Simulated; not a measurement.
# CuDy2Si4Al6, PBE: a self-consistent calculation at fixed positions

Program: an electronic-structure code (development build), plane waves with its own PAW datasets. The cell is a known structure type with other elements put in, then strained and with its atoms displaced. It was generated, and needn't be a real material.

## Input

Lengths are in Å, energies in eV and positions fractional. Keys for the starting density, mixing and convergence are left out.

```yaml
crystal:
  lattice:
    - [2.055891, 3.537317, 0.005561]
    - [-2.055038, 3.536824, -0.002559]
    - [0.032745, -2.350998, 16.653726]
  atoms:
    - { symbol: Cu, position: [0.998932, 0.014001, 0.000154] }
    - { symbol: Dy, position: [0.452953, 0.428914, 0.298097] }
    - { symbol: Dy, position: [0.565466, 0.560672, 0.700104] }
    - { symbol: Si, position: [0.124551, 0.129362, 0.404033] }
    - { symbol: Si, position: [0.862141, 0.87433, 0.593337] }
    - { symbol: Si, position: [0.753357, 0.711692, 0.203165] }
    - { symbol: Si, position: [0.272348, 0.247544, 0.793646] }
    - { symbol: Al, position: [0.81656, 0.824701, 0.446423] }
    - { symbol: Al, position: [0.197868, 0.183716, 0.553356] }
    - { symbol: Al, position: [0.684638, 0.689614, 0.043216] }
    - { symbol: Al, position: [0.311864, 0.325156, 0.951047] }
    - { symbol: Al, position: [0.030369, 0.067619, 0.147521] }
    - { symbol: Al, position: [0.952584, 0.930585, 0.848948] }
kpoints:
  mp_grid: { grid: [5, 5, 1], shift: [0.0, 0.0, 0.5] }
magnetization:
  spin_polarized: false
scf:
  occupations: { method: fermi_dirac, width: 0.0632 }
  lower_state_search: "off"
hamiltonian:
  pseudopotentials: { kind: paw }
  xc: pbe
basis:
  ecutwfc: 420
```

## Result

- Free energy: -33600.6292 eV per cell, -2584.6638 eV per atom (its zero depends on the PAW datasets)
- Energy extrapolated to zero smearing: -33600.1793 eV per cell
- Valence electrons: 93
- k-points at the start of the run: 13
- Spin: not polarised

Electrons near each atom are the smooth valence density's integral over a sphere (radii in Å: Cu 1.40, Dy 1.40, Si 1.40, Al 1.40). The spheres may overlap, only waves up to 11 Å⁻¹ are summed, and the values aren't ionic charges.

| Atom | Electrons |
|---|---|
| Cu 1 | 19.03 |
| Dy 2 | 17.97 |
| Dy 3 | 17.98 |
| Si 4 | 3.59 |
| Si 5 | 3.61 |
| Si 6 | 3.51 |
| Si 7 | 3.52 |
| Al 8 | 2.31 |
| Al 9 | 2.30 |
| Al 10 | 2.21 |
| Al 11 | 2.20 |
| Al 12 | 2.19 |
| Al 13 | 2.17 |

Long-wave Fourier components of the smooth valence density, as its integral over the cell times exp(-iG·r), in electrons:

| h k l | d, Å | Re | Im |
|---|---|---|---|
| 0 0 1 | 16.655 | 6.14 | 0.01 |
| 0 0 2 | 8.327 | -8.83 | -0.34 |
| 0 0 3 | 5.551 | 38.5 | 0.32 |
| 0 0 4 | 4.164 | 24.9 | 0.12 |
| 1 0 0 | 3.547 | -7.01 | 1.82 |
| 0 1 0 | 3.544 | -6.63 | -2.27 |
| 1 1 -1 | 3.528 | -5.89 | -0.37 |
| 0 1 -1 | 3.520 | 29.4 | -1.14 |
| 1 0 -1 | 3.517 | 28.1 | -0.58 |
| 1 1 0 | 3.503 | 31.2 | -1.73 |
| 1 0 1 | 3.422 | 14.4 | -0.20 |
| 0 1 1 | 3.416 | 12.1 | -1.05 |
| 1 1 -2 | 3.402 | 10.3 | -0.94 |
| 0 1 -2 | 3.352 | 27.0 | -1.07 |

This state isn't known to be the ground state.
